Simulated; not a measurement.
# Co2S8Mo4, a composed functional: a self-consistent calculation at fixed positions

Program: an electronic-structure code (development build), plane waves with its own PAW datasets. The cell is a crystal's, with a point defect. It was generated, and needn't be a real material. It carries a charge of +1 e.

## Input

Lengths are in Å, energies in eV and positions fractional. Keys for the starting density, mixing and convergence are left out.

```yaml
crystal:
  lattice:
    - [0.063811, 6.407851, 0.103105]
    - [3.513926, -1.484782, 4.992658]
    - [2.788982, -0.053452, -5.065187]
  atoms:
    - { symbol: Co, position: [0.002654, 0.005799, 0.005545] }
    - { symbol: Co, position: [0.500429, 0.030652, 0.016817] }
    - { symbol: S, position: [0.157493, 0.694967, 0.005635] }
    - { symbol: S, position: [0.667363, 0.729209, 0.053309] }
    - { symbol: Mo, position: [0.325838, 0.269681, 0.978795] }
    - { symbol: S, position: [0.81299, 0.278813, 0.99403] }
    - { symbol: S, position: [0.057381, 0.210651, 0.445611] }
    - { symbol: S, position: [0.54544, 0.210488, 0.448581] }
    - { symbol: S, position: [0.463855, 0.76689, 0.544475] }
    - { symbol: S, position: [0.964783, 0.816876, 0.574611] }
    - { symbol: Mo, position: [0.146131, 0.506965, 0.313234] }
    - { symbol: S, position: [0.650894, 0.518038, 0.326159] }
    - { symbol: Mo, position: [0.397295, 0.484657, 0.682372] }
    - { symbol: Mo, position: [0.861946, 0.50809, 0.679171] }
kpoints:
  mp_grid: { grid: [3, 3, 4], shift: [0.0, 0.0, 0.5] }
magnetization:
  spin_polarized: false
scf:
  occupations: { method: fermi_dirac, width: 0.1213 }
  lower_state_search: "off"
hamiltonian:
  pseudopotentials: { kind: paw }
  xc: { exchange: { rpbe: 0.25, pbe: 0.75 }, correlation: pbesol }
total_charge: 1
basis:
  ecutwfc: 420
```

## Result

- Free energy: -37383.7193 eV per cell, -2670.2657 eV per atom (its zero depends on the PAW datasets)
- Energy extrapolated to zero smearing: -37383.5020 eV per cell
- Valence electrons: 137
- k-points at the start of the run: 18
- Spin: not polarised

Electrons near each atom are the smooth valence density's integral over a sphere (radii in Å: Co 1.39, S 1.32, Mo 1.40). The spheres may overlap, only waves up to 11 Å⁻¹ are summed, and the values aren't ionic charges.

| Atom | Electrons |
|---|---|
| Co 1 | 17.07 |
| Co 2 | 17.16 |
| S 3 | 5.52 |
| S 4 | 5.46 |
| Mo 5 | 13.03 |
| S 6 | 5.49 |
| S 7 | 5.66 |
| S 8 | 5.83 |
| S 9 | 5.80 |
| S 10 | 5.64 |
| Mo 11 | 13.29 |
| S 12 | 5.80 |
| Mo 13 | 13.43 |
| Mo 14 | 13.11 |

Long-wave Fourier components of the smooth valence density, as the integral over the cell of the density times exp(-iG·r), in electrons:

| h k l | d, Å | Re | Im |
|---|---|---|---|
| 1 0 0 | 6.205 | -0.81 | -10.2 |
| 0 1 0 | 5.510 | -8.29 | -10.1 |
| 0 0 1 | 5.195 | 21.9 | 4.22 |
| 0 1 -1 | 5.042 | 38.7 | -2.51 |
| 1 -1 0 | 4.750 | 6.05 | -1.97 |
| 1 0 -1 | 4.255 | 1.19 | -0.87 |
| 1 -1 1 | 4.134 | 12.9 | 2.01 |
| 1 0 1 | 3.758 | -7.28 | -7.49 |
| 1 1 -1 | 3.724 | -7.71 | -0.47 |
| 1 1 0 | 3.689 | -7.56 | 10.3 |
| 0 1 1 | 3.152 | 30.4 | -14.8 |
| 2 0 0 | 3.103 | 23.8 | 7.53 |
| 1 -1 -1 | 3.097 | -2.07 | -11.3 |
| 0 2 -1 | 3.050 | 12.3 | -7.73 |

This state isn't known to be the ground state. Spin polarisation was switched off, and a magnetic state may lie much lower.
